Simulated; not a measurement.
# Sr4Pb2, r2SCAN: a self-consistent calculation at fixed positions

Program: an electronic-structure code (development build), plane waves with its own PAW datasets. The cell is a known structure type with other elements put in, then strained and with its atoms displaced. It was generated, and needn't be a real material.

## Input

Lengths are in Å, energies in eV and positions fractional. Keys for the starting density, mixing and convergence are left out.

```yaml
crystal:
  lattice:
    - [-0.028055, 4.852407, 0.167987]
    - [5.12376, -0.028055, -0.096811]
    - [2.718673, 2.115768, -8.963597]
  atoms:
    - { symbol: Sr, position: [0.511689, 0.964629, 0.984814] }
    - { symbol: Sr, position: [0.970087, 0.473909, 0.997239] }
    - { symbol: Sr, position: [0.346048, 0.370507, 0.338298] }
    - { symbol: Sr, position: [0.691712, 0.709625, 0.665754] }
    - { symbol: Pb, position: [0.147154, 0.163694, 0.726623] }
    - { symbol: Pb, position: [0.857719, 0.861158, 0.283835] }
kpoints:
  mp_grid: { grid: [4, 4, 2], shift: [0.5, 0.5, 0.0] }
magnetization:
  spin_polarized: false
scf:
  occupations: { method: methfessel_paxton, width: 0.0589 }
  lower_state_search: "off"
hamiltonian:
  pseudopotentials: { kind: paw }
  xc: r2scan
basis:
  ecutwfc: 500
```

## Result

- Free energy: -38064.5482 eV per cell, -6344.0914 eV per atom (its zero depends on the PAW datasets)
- Energy extrapolated to zero smearing: -38064.5476 eV per cell
- Valence electrons: 68
- k-points at the start of the run: 16
- Spin: not polarised

Electrons near each atom are the smooth valence density's integral over a sphere (radii in Å: Sr 1.40, Pb 1.40). The spheres may overlap, only waves up to 11 Å⁻¹ are summed, and the values aren't ionic charges.

| Atom | Electrons |
|---|---|
| Sr 1 | 8.09 |
| Sr 2 | 8.08 |
| Sr 3 | 7.98 |
| Sr 4 | 8.00 |
| Pb 5 | 12.18 |
| Pb 6 | 12.14 |

Long-wave Fourier components of the smooth valence density, as the integral over the cell of the density times exp(-iG·r), in electrons:

| h k l | d, Å | Re | Im |
|---|---|---|---|
| 0 0 1 | 8.979 | 3.94 | 1.28 |
| 0 1 1 | 4.974 | 8.29 | 1.05 |
| 0 1 0 | 4.877 | 6.08 | 1.05 |
| 1 0 0 | 4.758 | 6.87 | 2.33 |
| 1 0 1 | 4.600 | 7.18 | 1.42 |
| 0 0 2 | 4.489 | -12.6 | 2.94 |
| 0 1 2 | 3.965 | -4.65 | 0.22 |
| 1 0 -1 | 3.896 | -5.17 | 0.44 |
| 0 1 -1 | 3.821 | -5.54 | -2.12 |
| 1 0 2 | 3.648 | -4.32 | 0.23 |
| 1 -1 0 | 3.536 | 17.7 | 3.97 |
| 1 1 1 | 3.503 | 16.9 | -9.37 |
| 1 -1 -1 | 3.377 | -17.8 | 0.91 |
| 1 1 0 | 3.289 | -19.6 | -0.04 |

This state isn't known to be the ground state.
